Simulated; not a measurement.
# Sr2GaTaO6C, r2SCAN: a self-consistent calculation at fixed positions

Program: an electronic-structure code (development build), plane waves with its own PAW datasets. The cell is a crystal's, with a point defect. It was generated, and needn't be a real material.

## Input

Lengths are in Å, energies in eV and positions fractional. Keys for the starting density, mixing and convergence are left out.

```yaml
crystal:
  lattice:
    - [-0.09151, 5.474203, -0.005736]
    - [5.668521, -0.09151, 0.100289]
    - [2.7175, 2.695407, -4.018993]
  atoms:
    - { symbol: Sr, position: [0.743753, 0.265976, 0.484592] }
    - { symbol: Sr, position: [0.252037, 0.73766, 0.500412] }
    - { symbol: Ga, position: [0.010212, 0.994255, 0.992698] }
    - { symbol: Ta, position: [0.5107, 0.512171, 0.986717] }
    - { symbol: O, position: [0.259347, 0.261522, 0.499803] }
    - { symbol: O, position: [0.737493, 0.73422, 0.535195] }
    - { symbol: O, position: [0.218096, 0.289807, 0.012619] }
    - { symbol: O, position: [0.263621, 0.760655, 0.006631] }
    - { symbol: O, position: [0.781884, 0.73551, 0.979426] }
    - { symbol: O, position: [0.725254, 0.229138, 0.003065] }
    - { symbol: C, position: [0.295443, 0.060244, 0.640186] }
kpoints:
  mp_grid: { grid: [4, 4, 5], shift: [0.5, 0.5, 0.5] }
magnetization:
  spin_polarized: false
scf:
  occupations: { method: cold, width: 0.2755 }
  lower_state_search: "off"
hamiltonian:
  pseudopotentials: { kind: paw }
  xc: r2scan
basis:
  ecutwfc: 500
```

## Result

- Free energy: -24509.2306 eV per cell, -2228.1119 eV per atom (its zero depends on the PAW datasets)
- Energy extrapolated to zero smearing: -24509.2262 eV per cell
- Valence electrons: 86
- k-points at the start of the run: 40
- Spin: not polarised

Electrons near each atom are the smooth valence density's integral over a sphere (radii in Å: Sr 1.40, Ga 1.40, Ta 1.40, O 0.95, C 1.06). The spheres may overlap, only waves up to 11 Å⁻¹ are summed, and the values aren't ionic charges.

| Atom | Electrons |
|---|---|
| Sr 1 | 8.19 |
| Sr 2 | 8.15 |
| Ga 3 | 13.41 |
| Ta 4 | 12.41 |
| O 5 | 6.36 |
| O 6 | 5.83 |
| O 7 | 5.81 |
| O 8 | 5.82 |
| O 9 | 5.85 |
| O 10 | 5.75 |
| C 11 | 5.71 |

Long-wave Fourier components of the smooth valence density, as its integral over the cell times exp(-iG·r), in electrons:

| h k l | d, Å | Re | Im |
|---|---|---|---|
| 0 1 0 | 4.725 | 1.59 | 0.31 |
| 0 1 1 | 4.572 | -1.08 | 3.87 |
| 1 0 1 | 4.542 | 4.69 | 0.84 |
| 1 0 0 | 4.537 | 0.34 | -3.05 |
| 0 0 1 | 4.064 | 15.1 | 4.04 |
| 1 -1 0 | 4.001 | 15.8 | -3.52 |
| 1 1 1 | 3.872 | 19.2 | -0.76 |
| 1 -1 1 | 2.889 | 16.7 | 4.47 |
| 1 1 0 | 2.837 | 13.2 | -1.91 |
| 0 2 1 | 2.832 | 15.4 | 3.13 |
| 1 -1 -1 | 2.816 | 12.0 | -1.54 |
| 1 1 2 | 2.772 | 12.8 | 5.20 |
| 2 0 1 | 2.736 | 14.7 | -3.90 |
| 0 1 -1 | 2.478 | 4.08 | -0.26 |

This state isn't known to be the ground state.
